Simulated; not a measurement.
# Zr8O16, PBE +U: a self-consistent calculation at fixed positions

Program: an electronic-structure code (development build), plane waves with its own PAW datasets. The cell is a crystal's, with a point defect. It was generated, and needn't be a real material.

## Input

Lengths are in Å, energies in eV and positions fractional. Keys for the starting density, mixing and convergence are left out.

```yaml
crystal:
  lattice:
    - [0.0, 5.13082323, 5.13082323]
    - [5.13082323, 0.0, 5.13082323]
    - [5.13082323, 5.13082323, 0.0]
  atoms:
    - { symbol: Zr, position: [0.006584909, 0.006584909, 0.006584909] }
    - { symbol: Zr, position: [0.006584909, 0.006584909, 0.480245274] }
    - { symbol: Zr, position: [0.006584909, 0.480245274, 0.006584909] }
    - { symbol: Zr, position: [0.0, 0.5, 0.5] }
    - { symbol: Zr, position: [0.480245274, 0.006584909, 0.006584909] }
    - { symbol: Zr, position: [0.5, 0.0, 0.5] }
    - { symbol: Zr, position: [0.5, 0.5, 0.0] }
    - { symbol: Zr, position: [0.5, 0.5, 0.5] }
    - { symbol: O, position: [0.125, 0.125, 0.125] }
    - { symbol: O, position: [0.125, 0.125, 0.625] }
    - { symbol: O, position: [0.125, 0.625, 0.125] }
    - { symbol: O, position: [0.125, 0.625, 0.625] }
    - { symbol: O, position: [0.625, 0.125, 0.125] }
    - { symbol: O, position: [0.625, 0.125, 0.625] }
    - { symbol: O, position: [0.625, 0.625, 0.125] }
    - { symbol: O, position: [0.625, 0.625, 0.625] }
    - { symbol: O, position: [0.375, 0.375, 0.375] }
    - { symbol: O, position: [0.375, 0.375, 0.875] }
    - { symbol: O, position: [0.375, 0.875, 0.375] }
    - { symbol: O, position: [0.375, 0.875, 0.875] }
    - { symbol: O, position: [0.875, 0.375, 0.375] }
    - { symbol: O, position: [0.875, 0.375, 0.875] }
    - { symbol: O, position: [0.875, 0.875, 0.375] }
    - { symbol: O, position: [0.875, 0.875, 0.875], spin: 1.0 }
kpoints:
  mp_grid: { grid: [3, 3, 3], shift: [0.0, 0.0, 0.0] }
magnetization:
  spin_polarized: true
scf:
  occupations: { method: fermi_dirac }
hamiltonian:
  pseudopotentials: { kind: paw }
  xc: pbe
  hubbard:
    projectors: all-electron-ortho-atomic
    sites: [{ species: O, l: p, u_eff: 5.95 }]
basis:
  ecutwfc: 420
total_charge: 1
```

## Result

- Free energy: -42562.5777 eV per cell, -1773.4407 eV per atom (its zero depends on the PAW datasets)
- Energy extrapolated to zero smearing: -42562.5774 eV per cell
- Valence electrons: 191
- k-points at the start of the run: 14 (the crystal's symmetry wasn't imposed)
- Spin: collinear
- Total spin moment of the cell: about 1.0 μB

Electrons near each atom are the smooth valence density's integral over a sphere (radii in Å: Zr 1.40, O 0.95). The spheres may overlap, only waves up to 11 Å⁻¹ are summed, and the values aren't ionic charges. The spin moments are the program's own, from other spheres that don't overlap.

| Atom | Electrons | Spin moment, μB |
|---|---|---|
| Zr 1 | 9.96 | 0.00 |
| Zr 2 | 9.96 | 0.00 |
| Zr 3 | 9.96 | 0.00 |
| Zr 4 | 9.90 | 0.00 |
| Zr 5 | 9.96 | 0.00 |
| Zr 6 | 9.90 | 0.00 |
| Zr 7 | 9.90 | 0.00 |
| Zr 8 | 9.90 | 0.00 |
| O 9 | 5.96 | 0.01 |
| O 10 | 5.83 | 0.00 |
| O 11 | 5.83 | 0.00 |
| O 12 | 5.82 | 0.09 |
| O 13 | 5.82 | 0.09 |
| O 14 | 5.83 | 0.00 |
| O 15 | 5.83 | 0.00 |
| O 16 | 5.85 | 0.00 |
| O 17 | 5.85 | 0.02 |
| O 18 | 5.86 | 0.00 |
| O 19 | 5.86 | 0.00 |
| O 20 | 5.86 | 0.00 |
| O 21 | 5.86 | 0.00 |
| O 22 | 5.86 | 0.00 |
| O 23 | 5.86 | 0.00 |
| O 24 | 5.56 | 0.77 |

Long-wave Fourier components of the smooth valence density, as its integral over the cell times exp(-iG·r), in electrons:

| h k l | d, Å | Re | Im |
|---|---|---|---|
| 0 0 1 | 5.925 | -0.13 | -2.39 |
| 0 1 0 | 5.925 | -0.13 | -2.39 |
| 1 0 0 | 5.925 | -0.13 | -2.39 |
| 1 1 1 | 5.925 | 0.13 | -2.39 |
| 0 1 1 | 5.131 | 0.00 | -2.90 |
| 1 0 1 | 5.131 | 0.00 | -3.04 |
| 1 1 0 | 5.131 | 0.00 | -3.04 |
| 0 1 -1 | 3.628 | -0.18 | 0.00 |
| 2 1 1 | 3.628 | 0.18 | 0.00 |
| 0 1 2 | 3.094 | -0.08 | -0.59 |
| 0 2 1 | 3.094 | -0.08 | -0.59 |
| 1 0 2 | 3.094 | -0.01 | -0.67 |
| 1 1 -1 | 3.094 | 0.01 | -0.67 |
| 1 2 0 | 3.094 | -0.01 | -0.67 |

This state isn't known to be the ground state.
